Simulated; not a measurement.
# Sr2Ni2O4, r2SCAN: a self-consistent calculation at fixed positions

Program: an electronic-structure code (development build), plane waves with its own PAW datasets. The cell is strained, with displaced atoms. It was generated, and needn't be a real material.

## Input

Lengths are in Å, energies in eV and positions fractional. Keys for the starting density, mixing and convergence are left out.

```yaml
crystal:
  lattice:
    - [3.511055, -0.000187, -0.014]
    - [1.755956, -7.997545, 0.004243]
    - [0.015306, 0.00538, -3.822463]
  atoms:
    - { symbol: Sr, position: [0.326406, 0.345, 0.753938] }
    - { symbol: Sr, position: [0.659403, 0.668748, 0.254493] }
    - { symbol: Ni, position: [0.045712, 0.882929, 0.740345], spin: 0.35 }
    - { symbol: Ni, position: [0.945884, 0.115557, 0.260177], spin: 0.35 }
    - { symbol: O, position: [0.949167, 0.110316, 0.749122] }
    - { symbol: O, position: [0.055761, 0.889234, 0.242949] }
    - { symbol: O, position: [0.170125, 0.64201, 0.743115] }
    - { symbol: O, position: [0.818549, 0.35894, 0.254753] }
kpoints:
  mp_grid: { grid: [5, 3, 5], shift: [0.0, 0.5, 0.5] }
magnetization:
  spin_polarized: true
scf:
  occupations: { method: fermi_dirac }
  lower_state_search: "off"
hamiltonian:
  pseudopotentials: { kind: paw }
  xc: r2scan
basis:
  ecutwfc: 500
```

## Result

- Free energy: -21080.8120 eV per cell, -2635.1015 eV per atom (its zero depends on the PAW datasets)
- Valence electrons: 80
- Spin: collinear, with every site's spin moment under 0.01 μB

Electrons near each atom are the smooth valence density's integral over a sphere (radii in Å: Sr 1.40, Ni 1.38, O 0.95). The spheres may overlap, only waves up to 11 Å⁻¹ are summed, and the values aren't ionic charges.

| Atom | Electrons |
|---|---|
| Sr 1 | 8.17 |
| Sr 2 | 8.17 |
| Ni 3 | 18.43 |
| Ni 4 | 18.40 |
| O 5 | 5.78 |
| O 6 | 5.80 |
| O 7 | 5.71 |
| O 8 | 5.70 |

Long-wave Fourier components of the smooth valence density, as its integral over the cell times exp(-iG·r), in electrons:

| h k l | d, Å | Re | Im |
|---|---|---|---|
| 0 1 0 | 7.997 | 17.9 | 0.54 |
| 0 2 0 | 3.999 | -2.56 | 0.53 |
| 0 0 1 | 3.822 | -2.07 | 0.01 |
| 0 1 -1 | 3.453 | 10.4 | 0.33 |
| 0 1 1 | 3.445 | -12.3 | -0.56 |
| 1 1 0 | 3.429 | 34.0 | 0.81 |
| 1 0 0 | 3.429 | 35.2 | 0.48 |
| 1 2 0 | 2.933 | 15.6 | -0.29 |
| 1 -1 0 | 2.932 | 18.1 | 0.66 |
| 0 2 -1 | 2.767 | 16.4 | 0.13 |
| 0 2 1 | 2.759 | -16.5 | 0.89 |
| 0 3 0 | 2.666 | -3.55 | -1.34 |
| 1 0 1 | 2.563 | 17.3 | 0.55 |
| 1 1 1 | 2.562 | -22.7 | -0.44 |

This state isn't known to be the ground state.
